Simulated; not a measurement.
# AsH4, PBE: a self-consistent calculation at fixed positions

Program: an electronic-structure code (development build), plane waves with its own PAW datasets. The system is an isolated atom, molecule or cluster in a periodic box.

## Input

Lengths are in Å, energies in eV and positions fractional. Keys for the starting density, mixing and convergence are left out.

```yaml
crystal:
  lattice:
    - [9.094277, 0.0, 0.0]
    - [0.0, 9.094277, 0.0]
    - [0.0, 0.0, 9.094277]
  atoms:
    - { symbol: As, position: [0.5, 0.5, 0.5], spin: 1.0 }
    - { symbol: H, position: [0.596360324, 0.596360324, 0.596360324] }
    - { symbol: H, position: [0.596360324, 0.403639676, 0.403639676] }
    - { symbol: H, position: [0.403639676, 0.596360324, 0.403639676] }
    - { symbol: H, position: [0.403639676, 0.403639676, 0.596360324] }
kpoints:
  mp_grid: { grid: [1, 1, 1], shift: [0.0, 0.0, 0.0] }
magnetization:
  spin_polarized: true
scf:
  occupations: { method: fermi_dirac }
hamiltonian:
  pseudopotentials: { kind: paw }
  xc: pbe
basis:
  ecutwfc: 420
```

## Result

- Free energy: -4916.2400 eV per cell, -983.2480 eV per atom (its zero depends on the PAW datasets)
- Energy extrapolated to zero smearing: -4916.1938 eV per cell
- Valence electrons: 19
- k-points at the start of the run: 1
- Spin: collinear
- Total spin moment of the cell: about 0.7 μB

Electrons near each atom are the smooth valence density's integral over a sphere (radii in Å: As 1.40, H 0.66). The spheres may overlap, only waves up to 11 Å⁻¹ are summed, and the values aren't ionic charges. The spin moments are the program's own, from other spheres that don't overlap.

| Atom | Electrons | Spin moment, μB |
|---|---|---|
| As 1 | 14.63 | 0.02 |
| H 2 | 0.67 | 0.03 |
| H 3 | 0.67 | 0.03 |
| H 4 | 0.67 | 0.03 |
| H 5 | 0.67 | 0.03 |

Long-wave Fourier components of the smooth valence density, as its integral over the cell times exp(-iG·r), in electrons:

| h k l | d, Å | Re | Im |
|---|---|---|---|
| 0 0 1 | 9.094 | -17.1 | 0.00 |
| 0 1 0 | 9.094 | -17.1 | 0.00 |
| 1 0 0 | 9.094 | -17.1 | 0.00 |
| 0 1 1 | 6.431 | 15.7 | 0.00 |
| 0 1 -1 | 6.431 | 15.7 | 0.00 |
| 1 0 1 | 6.431 | 15.7 | 0.00 |
| 1 0 -1 | 6.431 | 15.7 | 0.00 |
| 1 1 0 | 6.431 | 15.7 | 0.00 |
| 1 -1 0 | 6.431 | 15.7 | 0.00 |
| 1 1 1 | 5.251 | -14.6 | -0.69 |
| 1 1 -1 | 5.251 | -14.6 | 0.69 |
| 1 -1 1 | 5.251 | -14.6 | 0.69 |
| 1 -1 -1 | 5.251 | -14.6 | -0.69 |
| 0 0 2 | 4.547 | 13.3 | 0.00 |

This state isn't known to be the ground state.
